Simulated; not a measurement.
# Tm2As4Cu2, PBE +U: a self-consistent calculation at fixed positions

Program: an electronic-structure code (development build), plane waves with its own PAW datasets. The cell matches entry 8100828 of the Crystallography Open Database, at 1.030 times its volume per atom.

## Input

Lengths are in Å, energies in eV and positions fractional. Keys for the starting density, mixing and convergence are left out.

```yaml
crystal:
  lattice:
    - [3.89221146, 0.0, 0.0]
    - [0.0, 3.89221146, 0.0]
    - [0.0, 0.0, 9.87494646]
  atoms:
    - { symbol: Tm, position: [0.25, 0.25, 0.23632], spin: 2.0 }
    - { symbol: Tm, position: [0.75, 0.75, 0.76368], spin: 2.0 }
    - { symbol: As, position: [0.75, 0.25, 0.0] }
    - { symbol: As, position: [0.25, 0.75, 0.0] }
    - { symbol: As, position: [0.75, 0.75, 0.33565] }
    - { symbol: As, position: [0.25, 0.25, 0.66435] }
    - { symbol: Cu, position: [0.75, 0.25, 0.5], spin: 1.0 }
    - { symbol: Cu, position: [0.25, 0.75, 0.5], spin: 1.0 }
kpoints:
  mp_grid: { grid: [5, 5, 2], shift: [0.5, 0.5, 0.0] }
magnetization:
  spin_polarized: true
scf:
  occupations: { method: fermi_dirac }
hamiltonian:
  pseudopotentials: { kind: paw }
  xc: pbe
  hubbard:
    projectors: atomic
    sites:
      - { species: Cu, l: d, u: 1.86, j: 0.51 }
      - { species: Tm, l: f, u: 4.82, j: 0.8 }
basis:
  ecutwfc: 420
```

## Result

- Free energy: -58502.5206 eV per cell, -7312.8151 eV per atom (its zero depends on the PAW datasets)
- Energy extrapolated to zero smearing: -58502.4171 eV per cell
- Valence electrons: 144
- k-points at the start of the run: 26 (the crystal's symmetry wasn't imposed)
- Spin: collinear
- Total spin moment of the cell: about 3.5 μB

Electrons near each atom are the smooth valence density's integral over a sphere (radii in Å: Tm 1.40, As 1.40, Cu 1.40). The spheres may overlap, only waves up to 11 Å⁻¹ are summed, and the values aren't ionic charges. The spin moments are the program's own, from other spheres that don't overlap.

| Atom | Electrons | Spin moment, μB |
|---|---|---|
| Tm 1 | 20.79 | 1.71 |
| Tm 2 | 20.79 | 1.71 |
| As 3 | 14.06 | 0.00 |
| As 4 | 14.06 | 0.00 |
| As 5 | 14.26 | 0.00 |
| As 6 | 14.26 | 0.00 |
| Cu 7 | 18.62 | 0.01 |
| Cu 8 | 18.62 | 0.00 |

Long-wave Fourier components of the smooth valence density, as its integral over the cell times exp(-iG·r), in electrons:

| h k l | d, Å | Re | Im |
|---|---|---|---|
| 0 0 1 | 9.875 | -19.2 | 0.00 |
| 0 0 2 | 4.938 | 9.09 | 0.00 |
| 0 1 1 | 3.621 | -15.0 | 0.00 |
| 0 1 -1 | 3.621 | 15.0 | 0.00 |
| 1 0 1 | 3.621 | -15.0 | 0.00 |
| 1 0 -1 | 3.621 | 15.0 | 0.00 |
| 0 0 3 | 3.292 | 3.74 | 0.00 |
| 0 1 2 | 3.057 | -23.3 | 0.00 |
| 0 1 -2 | 3.057 | 23.3 | 0.00 |
| 1 0 2 | 3.057 | -23.3 | 0.00 |
| 1 0 -2 | 3.057 | 23.3 | 0.00 |
| 1 1 0 | 2.752 | -1.64 | 0.00 |
| 1 -1 0 | 2.752 | 1.64 | 0.00 |
| 1 1 1 | 2.651 | -2.02 | 0.00 |

This state isn't known to be the ground state. An open f shell has many self-consistent states, and a run often ends in a higher one.
